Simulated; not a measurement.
# Cr4, r2SCAN: a self-consistent calculation at fixed positions

Program: an electronic-structure code (development build), plane waves with its own PAW datasets. The cell is a known structure type with other elements put in, at an estimated volume. It was generated, and needn't be a real material.

## Input

Lengths are in Å, energies in eV and positions fractional. Keys for the starting density, mixing and convergence are left out.

```yaml
crystal:
  lattice:
    - [1.984971, 3.359689, 0.0]
    - [1.984971, -3.359689, 0.0]
    - [0.0, 0.0, -3.964669]
  atoms:
    - { symbol: Cr, position: [0.1525, 0.8475, 0.9215] }
    - { symbol: Cr, position: [0.3475, 0.6525, 0.4215] }
    - { symbol: Cr, position: [0.8475, 0.1525, 0.0785] }
    - { symbol: Cr, position: [0.6525, 0.3475, 0.5785] }
kpoints:
  mp_grid: { grid: [5, 5, 5], shift: [0.5, 0.5, 0.0] }
magnetization:
  spin_polarized: false
scf:
  occupations: { method: gaussian, width: 0.0765 }
  lower_state_search: "off"
hamiltonian:
  pseudopotentials: { kind: paw }
  xc: r2scan
basis:
  ecutwfc: 500
```

## Result

- Free energy: -13525.3086 eV per cell, -3381.3272 eV per atom (its zero depends on the PAW datasets)
- Energy extrapolated to zero smearing: -13525.3033 eV per cell
- Valence electrons: 56
- k-points at the start of the run: 27
- Spin: not polarised

Electrons near each atom are the smooth valence density's integral over a sphere (radii in Å: Cr 1.40). The spheres may overlap, only waves up to 11 Å⁻¹ are summed, and the values aren't ionic charges.

| Atom | Electrons |
|---|---|
| Cr 1 | 14.05 |
| Cr 2 | 14.05 |
| Cr 3 | 14.05 |
| Cr 4 | 14.05 |

Long-wave Fourier components of the smooth valence density, as its integral over the cell times exp(-iG·r), in electrons:

| h k l | d, Å | Re | Im |
|---|---|---|---|
| 1 -1 0 | 3.360 | -13.8 | 0.00 |
| 0 1 1 | 2.589 | 17.0 | 0.00 |
| 0 1 -1 | 2.589 | 17.0 | 0.00 |
| 1 0 1 | 2.589 | 17.0 | 0.00 |
| 1 0 -1 | 2.589 | 17.0 | 0.00 |
| 1 -1 1 | 2.563 | 14.9 | 0.00 |
| 1 -1 -1 | 2.563 | -14.9 | 0.00 |
| 1 1 0 | 1.985 | 26.1 | 0.00 |
| 0 0 2 | 1.982 | 14.5 | 0.00 |
| 1 -2 1 | 1.750 | -18.9 | 0.00 |
| 1 -2 -1 | 1.750 | -18.9 | 0.00 |
| 2 -1 1 | 1.750 | -18.9 | 0.00 |
| 2 -1 -1 | 1.750 | -18.9 | 0.00 |
| 0 1 2 | 1.715 | -14.8 | 0.00 |

This state isn't known to be the ground state.
